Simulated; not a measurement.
# As2EuMn2, a composed functional: a self-consistent calculation at fixed positions

Program: an electronic-structure code (development build), plane waves with its own PAW datasets. The cell is strained, with displaced atoms. It was generated, and needn't be a real material.

## Input

Lengths are in Å, energies in eV and positions fractional. Keys for the starting density, mixing and convergence are left out.

```yaml
crystal:
  lattice:
    - [2.1401, 3.780843, 0.03786]
    - [-2.227353, 3.831218, -0.026629]
    - [0.108685, 0.010928, 7.310154]
  atoms:
    - { symbol: As, position: [0.348702, 0.378638, 0.250875] }
    - { symbol: As, position: [0.743226, 0.657053, 0.764214] }
    - { symbol: Eu, position: [0.981412, 0.019543, 0.987287] }
    - { symbol: Mn, position: [0.279185, 0.375463, 0.627023] }
    - { symbol: Mn, position: [0.680728, 0.678811, 0.392157] }
kpoints:
  mp_grid: { grid: [5, 5, 3], shift: [0.0, 0.0, 0.5] }
magnetization:
  spin_polarized: false
scf:
  occupations: { method: fermi_dirac }
  lower_state_search: "off"
hamiltonian:
  pseudopotentials: { kind: paw }
  xc: { exchange: { rpbe: 0.72, b88: 0.28 }, correlation: lyp }
basis:
  ecutwfc: 420
```

## Result

- Free energy: -26303.4233 eV per cell, -5260.6847 eV per atom (its zero depends on the PAW datasets)
- Energy extrapolated to zero smearing: -26303.0443 eV per cell
- Valence electrons: 77
- k-points at the start of the run: 38
- Spin: not polarised

Electrons near each atom are the smooth valence density's integral over a sphere (radii in Å: As 1.40, Eu 1.40, Mn 1.40). The spheres may overlap, only waves up to 11 Å⁻¹ are summed, and the values aren't ionic charges.

| Atom | Electrons |
|---|---|
| As 1 | 14.03 |
| As 2 | 14.25 |
| Eu 3 | 14.72 |
| Mn 4 | 14.25 |
| Mn 5 | 14.04 |

Long-wave Fourier components of the smooth valence density, as its integral over the cell times exp(-iG·r), in electrons:

| h k l | d, Å | Re | Im |
|---|---|---|---|
| 0 0 1 | 7.308 | -4.48 | 2.40 |
| 0 1 0 | 3.825 | -16.8 | 2.57 |
| 1 1 0 | 3.805 | -13.6 | 5.24 |
| 1 0 0 | 3.749 | -2.79 | 2.56 |
| 0 0 2 | 3.654 | -9.23 | 3.68 |
| 0 1 -1 | 3.423 | 24.0 | -2.88 |
| 1 1 1 | 3.380 | 24.8 | -6.83 |
| 1 0 1 | 3.373 | 9.91 | 10.3 |
| 1 1 -1 | 3.370 | 14.5 | 6.08 |
| 0 1 1 | 3.355 | 14.6 | -2.69 |
| 1 0 -1 | 3.300 | 20.6 | -6.10 |
| 0 1 -2 | 2.675 | 35.9 | -3.40 |
| 1 0 2 | 2.653 | -6.30 | 0.53 |
| 1 1 2 | 2.640 | 31.8 | -6.13 |

This state isn't known to be the ground state.
